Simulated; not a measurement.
# Yb2Ag4, PBE: a self-consistent calculation at fixed positions

Program: an electronic-structure code (development build), plane waves with its own PAW datasets. The cell is strained, with displaced atoms. It was generated, and needn't be a real material.

## Input

Lengths are in Å, energies in eV and positions fractional. Keys for the starting density, mixing and convergence are left out.

```yaml
crystal:
  lattice:
    - [-2.410614, 3.657963, 4.096812]
    - [4.728267, 0.023713, -0.07386]
    - [2.447285, 3.855048, -4.249572]
  atoms:
    - { symbol: Yb, position: [0.834801, 0.534428, 0.748556] }
    - { symbol: Yb, position: [0.154518, 0.453255, 0.272251] }
    - { symbol: Ag, position: [0.207039, 0.096224, 0.968097] }
    - { symbol: Ag, position: [0.594229, 0.135744, 0.257462] }
    - { symbol: Ag, position: [0.713168, 0.810858, 0.179846] }
    - { symbol: Ag, position: [0.369957, 0.807438, 0.707085] }
kpoints:
  mp_grid: { grid: [4, 5, 3], shift: [0.5, 0.0, 0.5] }
magnetization:
  spin_polarized: true
  magnetic_field: -4.54
scf:
  occupations: { method: fermi_dirac }
hamiltonian:
  pseudopotentials: { kind: paw }
  xc: pbe
basis:
  ecutwfc: 420
```

## Result

- Free energy: -57951.7474 eV per cell, -9658.6246 eV per atom (its zero depends on the PAW datasets)
- Energy extrapolated to zero smearing: -57951.6353 eV per cell
- Valence electrons: 124
- k-points at the start of the run: 30
- Spin: collinear, with every site's spin moment under 0.01 μB

Electrons near each atom are the smooth valence density's integral over a sphere (radii in Å: Yb 1.40, Ag 1.40). The spheres may overlap, only waves up to 11 Å⁻¹ are summed, and the values aren't ionic charges.

| Atom | Electrons |
|---|---|
| Yb 1 | 21.94 |
| Yb 2 | 22.00 |
| Ag 3 | 18.12 |
| Ag 4 | 18.45 |
| Ag 5 | 18.36 |
| Ag 6 | 17.99 |

Long-wave Fourier components of the smooth valence density, as its integral over the cell times exp(-iG·r), in electrons:

| h k l | d, Å | Re | Im |
|---|---|---|---|
| 0 0 1 | 5.674 | 15.3 | -12.3 |
| 1 0 0 | 5.447 | -2.17 | -1.97 |
| 1 -1 -1 | 4.159 | -14.6 | -1.52 |
| 1 0 -1 | 4.132 | 0.99 | -8.96 |
| 0 1 0 | 4.049 | -3.52 | 6.77 |
| 0 1 1 | 4.016 | -4.73 | -12.8 |
| 1 -1 0 | 3.984 | -16.1 | 0.94 |
| 1 0 1 | 3.754 | 7.08 | 2.01 |
| 1 -1 -2 | 2.952 | 27.1 | -11.7 |
| 2 -1 -1 | 2.874 | -39.0 | -17.5 |
| 0 1 -1 | 2.862 | 29.0 | 2.49 |
| 0 0 2 | 2.837 | -50.2 | -5.59 |
| 0 1 2 | 2.827 | 44.0 | -18.0 |
| 1 1 0 | 2.813 | -35.0 | -10.1 |

This state isn't known to be the ground state.
